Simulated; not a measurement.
# RbHgN3O6, r2SCAN: a self-consistent calculation at fixed positions

Program: an electronic-structure code (development build), plane waves with its own PAW datasets. The cell matches entry 1010349 of the Crystallography Open Database, at 1.038 times its volume per atom.

## Input

Lengths are in Å, energies in eV and positions fractional. Keys for the starting density, mixing and convergence are left out.

```yaml
crystal:
  lattice:
    - [5.517506, 0.0, 0.0]
    - [0.0, 5.517506, 0.0]
    - [0.0, 0.0, 5.517506]
  atoms:
    - { symbol: Rb, position: [0.0, 0.0, 0.0] }
    - { symbol: Hg, position: [0.5, 0.5, 0.5] }
    - { symbol: "N", position: [0.0, 0.5, 0.5] }
    - { symbol: "N", position: [0.5, 0.0, 0.5] }
    - { symbol: "N", position: [0.5, 0.5, 0.0] }
    - { symbol: O, position: [0.0, 0.24, 0.5] }
    - { symbol: O, position: [0.0, 0.76, 0.5] }
    - { symbol: O, position: [0.5, 0.0, 0.24] }
    - { symbol: O, position: [0.5, 0.0, 0.76] }
    - { symbol: O, position: [0.24, 0.5, 0.0] }
    - { symbol: O, position: [0.76, 0.5, 0.0] }
kpoints:
  mp_grid: { grid: [3, 3, 3], shift: [0.0, 0.0, 0.0] }
magnetization:
  spin_polarized: false
scf:
  occupations: { method: fermi_dirac }
  lower_state_search: "off"
hamiltonian:
  pseudopotentials: { kind: paw }
  xc: r2scan
basis:
  ecutwfc: 500
```

## Result

- Free energy: -21645.9330 eV per cell, -1967.8121 eV per atom (its zero depends on the PAW datasets)
- Energy extrapolated to zero smearing: -21645.6770 eV per cell
- Valence electrons: 80
- k-points at the start of the run: 4
- Spin: not polarised

Electrons near each atom are the smooth valence density's integral over a sphere (radii in Å: Rb 1.40, Hg 1.40, N 1.02, O 0.95). The spheres may overlap, only waves up to 11 Å⁻¹ are summed, and the values aren't ionic charges.

| Atom | Electrons |
|---|---|
| Rb 1 | 7.45 |
| Hg 2 | 18.46 |
| N 3 | 4.91 |
| N 4 | 4.91 |
| N 5 | 4.91 |
| O 6 | 5.51 |
| O 7 | 5.51 |
| O 8 | 5.51 |
| O 9 | 5.51 |
| O 10 | 5.51 |
| O 11 | 5.51 |

Long-wave Fourier components of the smooth valence density, as its integral over the cell times exp(-iG·r), in electrons:

| h k l | d, Å | Re | Im |
|---|---|---|---|
| 0 0 1 | 5.518 | -13.9 | 0.00 |
| 0 1 0 | 5.518 | -13.9 | 0.00 |
| 1 0 0 | 5.518 | -13.9 | 0.00 |
| 0 1 1 | 3.901 | 6.86 | 0.00 |
| 0 1 -1 | 3.901 | 6.86 | 0.00 |
| 1 0 1 | 3.901 | 6.86 | 0.00 |
| 1 0 -1 | 3.901 | 6.86 | 0.00 |
| 1 1 0 | 3.901 | 6.86 | 0.00 |
| 1 -1 0 | 3.901 | 6.86 | 0.00 |
| 1 1 1 | 3.186 | -0.68 | 0.00 |
| 1 1 -1 | 3.186 | -0.68 | 0.00 |
| 1 -1 1 | 3.186 | -0.68 | 0.00 |
| 1 -1 -1 | 3.186 | -0.68 | 0.00 |
| 0 0 2 | 2.759 | 31.8 | 0.00 |

This state isn't known to be the ground state.
